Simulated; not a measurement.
# Ba2CoO6W, PBE with spin-orbit coupling: a self-consistent calculation at fixed positions

Program: an electronic-structure code (development build), plane waves with its own PAW datasets. The cell is strained, with displaced atoms. It was generated, and needn't be a real material.

## Input

Lengths are in Å, energies in eV and positions fractional. Keys for the starting density, mixing and convergence are left out.

```yaml
crystal:
  lattice:
    - [-0.133899, 4.055086, 4.240506]
    - [3.900849, -0.115206, 4.221814]
    - [3.778368, 3.913912, 0.007275]
  atoms:
    - { symbol: Ba, position: [0.237747, 0.255831, 0.249869] }
    - { symbol: Ba, position: [0.758128, 0.753757, 0.75126] }
    - { symbol: Co, position: [0.005982, 0.993985, 0.008182] }
    - { symbol: O, position: [0.730703, 0.263511, 0.269345] }
    - { symbol: O, position: [0.252158, 0.745152, 0.258845] }
    - { symbol: O, position: [0.259592, 0.739054, 0.729708] }
    - { symbol: O, position: [0.744178, 0.244586, 0.74479] }
    - { symbol: O, position: [0.269229, 0.258913, 0.733414] }
    - { symbol: O, position: [0.736959, 0.736916, 0.259669] }
    - { symbol: W, position: [0.497687, 0.513371, 0.49784] }
kpoints:
  mp_grid: { grid: [4, 4, 4], shift: [0.0, 0.0, 0.5] }
magnetization:
  noncollinear: true
  spin_orbit: true
scf:
  occupations: { method: fermi_dirac, width: 0.021 }
hamiltonian:
  pseudopotentials: { kind: paw_fr }
  xc: pbe
basis:
  ecutwfc: 420
```

## Result

- Free energy: -30855.7782 eV per cell, -3085.5778 eV per atom (its zero depends on the PAW datasets)
- Energy extrapolated to zero smearing: -30855.7738 eV per cell
- Valence electrons: 87
- k-points at the start of the run: 32
- Spin: spinor wavefunctions, with every site's spin moment under 0.01 μB

Electrons near each atom are the smooth valence density's integral over a sphere (radii in Å: Ba 1.40, Co 1.39, O 0.95, W 1.40). The spheres may overlap, only waves up to 11 Å⁻¹ are summed, and the values aren't ionic charges.

| Atom | Electrons |
|---|---|
| Ba 1 | 7.41 |
| Ba 2 | 7.42 |
| Co 3 | 16.54 |
| O 4 | 5.75 |
| O 5 | 5.72 |
| O 6 | 5.81 |
| O 7 | 5.68 |
| O 8 | 5.67 |
| O 9 | 5.70 |
| W 10 | 13.56 |

Long-wave Fourier components of the smooth valence density, as its integral over the cell times exp(-iG·r), in electrons:

| h k l | d, Å | Re | Im |
|---|---|---|---|
| 1 0 0 | 4.796 | 2.89 | -0.68 |
| 0 1 0 | 4.768 | 2.85 | 1.33 |
| 1 1 1 | 4.578 | 0.91 | -0.29 |
| 0 0 1 | 4.568 | 1.90 | -0.89 |
| 1 1 0 | 4.227 | 23.3 | 0.29 |
| 1 0 1 | 4.036 | 23.0 | -0.72 |
| 0 1 1 | 3.901 | 23.2 | 0.14 |
| 2 1 1 | 2.928 | 17.0 | -1.30 |
| 0 1 -1 | 2.910 | 16.8 | -0.16 |
| 1 -1 0 | 2.900 | 16.8 | -0.41 |
| 1 0 -1 | 2.870 | 16.9 | 0.60 |
| 1 2 1 | 2.863 | 16.6 | -1.27 |
| 1 1 2 | 2.719 | 15.7 | -1.72 |
| 2 1 0 | 2.541 | 5.91 | -0.22 |

A later search on this cell and these settings reached a state 75 meV per atom lower, so the state above isn't the ground state.
